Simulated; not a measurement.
# O10La3Pd2, revPBE: a self-consistent calculation at fixed positions

Program: an electronic-structure code (development build), plane waves with its own PAW datasets. The cell is disordered. It was generated, and needn't be a real material.

## Input

Lengths are in Å, energies in eV and positions fractional. Keys for the starting density, mixing and convergence are left out.

```yaml
crystal:
  lattice:
    - [5.653186, -0.279347, -0.803056]
    - [1.006247, 6.024376, 0.16287]
    - [1.269715, -1.259364, 6.4271]
  atoms:
    - { symbol: O, position: [0.556528, 0.372599, 0.716809] }
    - { symbol: O, position: [0.387358, 0.154332, 0.055879] }
    - { symbol: O, position: [0.79958, 0.909549, 0.372192] }
    - { symbol: O, position: [0.587183, 0.923508, 0.187726] }
    - { symbol: La, position: [0.174475, 0.784349, 0.081139] }
    - { symbol: La, position: [0.995159, 0.269294, 0.845617] }
    - { symbol: O, position: [0.537403, 0.37717, 0.985495] }
    - { symbol: O, position: [0.515485, 0.584145, 0.280407] }
    - { symbol: O, position: [0.048499, 0.468998, 0.300985] }
    - { symbol: O, position: [0.192483, 0.431441, 0.525858] }
    - { symbol: La, position: [0.689573, 0.785359, 0.737356] }
    - { symbol: Pd, position: [0.72984, 0.249968, 0.27494] }
    - { symbol: Pd, position: [0.368631, 0.07694, 0.475297] }
    - { symbol: O, position: [0.150913, 0.813884, 0.597643] }
    - { symbol: O, position: [0.739519, 0.652198, 0.108714] }
kpoints:
  mp_grid: { grid: [3, 3, 3], shift: [0.5, 0.0, 0.5] }
magnetization:
  spin_polarized: false
scf:
  occupations: { method: fermi_dirac, width: 0.0113 }
  lower_state_search: "off"
hamiltonian:
  pseudopotentials: { kind: paw }
  xc: revpbe
basis:
  ecutwfc: 420
```

## Result

- Free energy: -38394.0378 eV per cell, -2559.6025 eV per atom (its zero depends on the PAW datasets)
- Energy extrapolated to zero smearing: -38394.0353 eV per cell
- Valence electrons: 129
- k-points at the start of the run: 14
- Spin: not polarised

Electrons near each atom are the smooth valence density's integral over a sphere (radii in Å: O 0.95, La 1.40, Pd 1.40). The spheres may overlap, only waves up to 11 Å⁻¹ are summed, and the values aren't ionic charges.

| Atom | Electrons |
|---|---|
| O 1 | 5.40 |
| O 2 | 5.42 |
| O 3 | 5.42 |
| O 4 | 5.43 |
| La 5 | 8.11 |
| La 6 | 8.14 |
| O 7 | 5.35 |
| O 8 | 5.36 |
| O 9 | 5.35 |
| O 10 | 5.33 |
| La 11 | 8.08 |
| Pd 12 | 17.04 |
| Pd 13 | 17.09 |
| O 14 | 5.37 |
| O 15 | 5.43 |

Long-wave Fourier components of the smooth valence density, as its integral over the cell times exp(-iG·r), in electrons:

| h k l | d, Å | Re | Im |
|---|---|---|---|
| 0 0 1 | 6.596 | -8.04 | -22.8 |
| 0 1 0 | 6.015 | 5.18 | -13.4 |
| 1 0 0 | 5.664 | -17.2 | 6.84 |
| 0 1 -1 | 4.783 | -5.89 | 6.46 |
| 1 0 1 | 4.472 | 13.0 | 17.4 |
| 1 1 0 | 4.396 | -5.91 | 1.89 |
| 0 1 1 | 4.169 | -14.7 | 0.94 |
| 1 0 -1 | 4.141 | -11.7 | 4.63 |
| 1 -1 0 | 3.897 | -9.06 | -13.8 |
| 1 1 -1 | 3.727 | 6.65 | -1.64 |
| 1 1 1 | 3.592 | 12.9 | -5.87 |
| 1 -1 1 | 3.586 | 6.70 | 16.1 |
| 0 0 2 | 3.298 | -4.42 | -1.50 |
| 1 -1 -1 | 3.164 | 3.60 | -14.6 |

This state isn't known to be the ground state.
